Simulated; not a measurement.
# Na2Be2H6, PBE: a self-consistent calculation at fixed positions

Program: an electronic-structure code (development build), plane waves with its own PAW datasets. The cell is strained, with displaced atoms. It was generated, and needn't be a real material.

## Input

Lengths are in Å, energies in eV and positions fractional. Keys for the starting density, mixing and convergence are left out.

```yaml
crystal:
  lattice:
    - [6.488652, 0.267158, -0.006911]
    - [0.133579, 3.251109, -0.071669]
    - [-0.003456, -0.071669, 3.39613]
  atoms:
    - { symbol: Na, position: [0.24274, 0.604984, 0.504055] }
    - { symbol: Na, position: [0.780345, 0.515447, 0.490997] }
    - { symbol: Be, position: [0.991294, 0.031454, 0.008802] }
    - { symbol: Be, position: [0.475859, 0.962405, 0.995939] }
    - { symbol: H, position: [0.985751, 0.043764, 0.464175] }
    - { symbol: H, position: [0.497015, 0.943315, 0.508981] }
    - { symbol: H, position: [0.245046, 0.982163, 0.978162] }
    - { symbol: H, position: [0.738584, 0.977546, 0.957058] }
    - { symbol: H, position: [0.982697, 0.497763, 0.045632] }
    - { symbol: H, position: [0.505366, 0.535994, 0.032795] }
kpoints:
  mp_grid: { grid: [3, 6, 5], shift: [0.0, 0.5, 0.5] }
magnetization:
  spin_polarized: false
scf:
  occupations: { method: fermi_dirac }
  lower_state_search: "off"
hamiltonian:
  pseudopotentials: { kind: paw }
  xc: pbe
basis:
  ecutwfc: 420
```

## Result

- Free energy: -3253.0730 eV per cell, -325.3073 eV per atom (its zero depends on the PAW datasets)
- Energy extrapolated to zero smearing: -3253.0730 eV per cell
- Valence electrons: 28
- k-points at the start of the run: 45
- Spin: not polarised

Electrons near each atom are the smooth valence density's integral over a sphere (radii in Å: Na 1.40, Be 1.31, H 0.66). The spheres may overlap, only waves up to 11 Å⁻¹ are summed, and the values aren't ionic charges.

| Atom | Electrons |
|---|---|
| Na 1 | 8.55 |
| Na 2 | 8.56 |
| Be 3 | 2.23 |
| Be 4 | 2.29 |
| H 5 | 0.73 |
| H 6 | 0.69 |
| H 7 | 0.74 |
| H 8 | 0.69 |
| H 9 | 0.73 |
| H 10 | 0.73 |

Long-wave Fourier components of the smooth valence density, as its integral over the cell times exp(-iG·r), in electrons:

| h k l | d, Å | Re | Im |
|---|---|---|---|
| 1 0 0 | 6.472 | 1.88 | -0.06 |
| 0 0 1 | 3.394 | -10.9 | -0.46 |
| 0 1 0 | 3.241 | -9.48 | 5.38 |
| 2 0 0 | 3.236 | -10.4 | 2.39 |
| 1 0 1 | 3.006 | -1.09 | -0.34 |
| 1 0 -1 | 3.005 | -2.07 | 0.55 |
| 1 1 0 | 2.998 | 2.01 | -2.03 |
| 1 -1 0 | 2.807 | -4.84 | -0.71 |
| 0 1 -1 | 2.396 | 10.0 | -4.61 |
| 2 1 0 | 2.390 | 9.45 | -5.90 |
| 2 0 1 | 2.343 | 10.7 | -2.21 |
| 2 0 -1 | 2.341 | 10.3 | -1.22 |
| 0 1 1 | 2.295 | 9.48 | -3.28 |
| 1 1 -1 | 2.292 | -1.16 | 0.73 |

This state isn't known to be the ground state.
